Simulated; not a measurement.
# AuGd2Si4Al6, PBE: a self-consistent calculation at fixed positions

Program: an electronic-structure code (development build), plane waves with its own PAW datasets. The cell matches entry 4312596 of the Crystallography Open Database, at 0.993 times its volume per atom.

## Input

Lengths are in Å, energies in eV and positions fractional. Keys for the starting density, mixing and convergence are left out.

```yaml
crystal:
  lattice:
    - [4.165025, 0.0, 0.0]
    - [-2.082512, 3.607018, 0.0]
    - [-2.082512, 1.202339, 16.824439]
  atoms:
    - { symbol: Au, position: [0.0, 0.0, 0.0] }
    - { symbol: Gd, position: [0.43407, 0.56593, 0.30231] }
    - { symbol: Gd, position: [0.56593, 0.43407, 0.69769] }
    - { symbol: Si, position: [0.13538, 0.86462, 0.40614] }
    - { symbol: Si, position: [0.86462, 0.13538, 0.59386] }
    - { symbol: Si, position: [0.73343, 0.26657, 0.20019] }
    - { symbol: Si, position: [0.26657, 0.73343, 0.79981] }
    - { symbol: Al, position: [0.81469, 0.18531, 0.44397] }
    - { symbol: Al, position: [0.18531, 0.81469, 0.55603] }
    - { symbol: Al, position: [0.68268, 0.31732, 0.04794] }
    - { symbol: Al, position: [0.31732, 0.68268, 0.95206] }
    - { symbol: Al, position: [0.05126, 0.94874, 0.15378] }
    - { symbol: Al, position: [0.94874, 0.05126, 0.84622] }
kpoints:
  mp_grid: { grid: [5, 5, 1], shift: [0.5, 0.5, 0.5] }
magnetization:
  spin_polarized: false
scf:
  occupations: { method: fermi_dirac }
  lower_state_search: "off"
hamiltonian:
  pseudopotentials: { kind: paw }
  xc: pbe
basis:
  ecutwfc: 420
```

## Result

- Free energy: -37573.3028 eV per cell, -2890.2541 eV per atom (its zero depends on the PAW datasets)
- Energy extrapolated to zero smearing: -37572.4208 eV per cell
- Valence electrons: 89
- k-points at the start of the run: 9
- Spin: not polarised

Electrons near each atom are the smooth valence density's integral over a sphere (radii in Å: Au 1.40, Gd 1.40, Si 1.40, Al 1.40). The spheres may overlap, only waves up to 11 Å⁻¹ are summed, and the values aren't ionic charges.

| Atom | Electrons |
|---|---|
| Au 1 | 18.32 |
| Gd 2 | 15.90 |
| Gd 3 | 15.90 |
| Si 4 | 3.55 |
| Si 5 | 3.55 |
| Si 6 | 3.50 |
| Si 7 | 3.50 |
| Al 8 | 2.22 |
| Al 9 | 2.22 |
| Al 10 | 2.34 |
| Al 11 | 2.34 |
| Al 12 | 2.18 |
| Al 13 | 2.18 |

Long-wave Fourier components of the smooth valence density, as its integral over the cell times exp(-iG·r), in electrons:

| h k l | d, Å | Re | Im |
|---|---|---|---|
| 0 0 1 | 16.824 | 6.61 | 0.00 |
| 0 0 2 | 8.412 | -5.36 | 0.00 |
| 0 0 3 | 5.608 | 34.8 | 0.00 |
| 0 0 4 | 4.206 | 19.1 | 0.00 |
| 1 0 0 | 3.598 | -5.06 | 0.00 |
| 0 1 0 | 3.598 | -5.06 | 0.00 |
| 1 -1 -1 | 3.598 | -5.03 | 0.00 |
| 0 1 1 | 3.571 | 24.8 | 0.00 |
| 1 0 -1 | 3.571 | 24.8 | 0.00 |
| 1 -1 0 | 3.571 | 24.8 | 0.00 |
| 1 0 1 | 3.468 | 11.1 | 0.00 |
| 0 1 -1 | 3.468 | 11.1 | 0.00 |
| 1 -1 -2 | 3.468 | 11.1 | 0.00 |
| 1 0 -2 | 3.397 | 21.1 | 0.00 |

This state isn't known to be the ground state.
